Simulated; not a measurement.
# CuI, PBE: a self-consistent calculation at fixed positions

Program: an electronic-structure code (development build), plane waves with its own PAW datasets. The cell matches entry 1011239 of the Crystallography Open Database, at 0.962 times its volume per atom.

## Input

Lengths are in Å, energies in eV and positions fractional. Keys for the starting density, mixing and convergence are left out.

```yaml
crystal:
  lattice:
    - [0.0, 3.011094, 3.011094]
    - [3.011094, 0.0, 3.011094]
    - [3.011094, 3.011094, 0.0]
  atoms:
    - { symbol: Cu, position: [0.25, 0.25, 0.25] }
    - { symbol: I, position: [0.0, 0.0, 0.0] }
kpoints:
  mp_grid: { grid: [5, 5, 5], shift: [0.0, 0.0, 0.0] }
magnetization:
  spin_polarized: false
scf:
  occupations: { method: fermi_dirac }
  lower_state_search: "off"
hamiltonian:
  pseudopotentials: { kind: paw }
  xc: pbe
basis:
  ecutwfc: 420
```

## Result

- Free energy: -14138.3517 eV per cell, -7069.1759 eV per atom (its zero depends on the PAW datasets)
- Energy extrapolated to zero smearing: -14138.3517 eV per cell
- Valence electrons: 36
- k-points at the start of the run: 10
- Spin: not polarised

Electrons near each atom are the smooth valence density's integral over a sphere (radii in Å: Cu 1.40, I 1.40). The spheres may overlap, only waves up to 11 Å⁻¹ are summed, and the values aren't ionic charges.

| Atom | Electrons |
|---|---|
| Cu 1 | 18.50 |
| I 2 | 15.22 |

Long-wave Fourier components of the smooth valence density, as its integral over the cell times exp(-iG·r), in electrons:

| h k l | d, Å | Re | Im |
|---|---|---|---|
| 0 0 1 | 3.477 | 11.3 | -15.5 |
| 0 1 0 | 3.477 | 11.3 | -15.5 |
| 1 0 0 | 3.477 | 11.3 | -15.5 |
| 1 1 1 | 3.477 | 11.3 | 15.5 |
| 0 1 1 | 3.011 | -4.48 | 0.00 |
| 1 0 1 | 3.011 | -4.48 | 0.00 |
| 1 1 0 | 3.011 | -4.48 | 0.00 |
| 1 2 1 | 2.129 | 19.0 | 0.00 |
| 2 1 1 | 2.129 | 19.0 | 0.00 |
| 0 1 -1 | 2.129 | 19.0 | 0.00 |
| 1 0 -1 | 2.129 | 19.0 | 0.00 |
| 1 1 2 | 2.129 | 19.0 | 0.00 |
| 1 -1 0 | 2.129 | 19.0 | 0.00 |
| 0 1 2 | 1.816 | 5.65 | 10.5 |

This state isn't known to be the ground state.
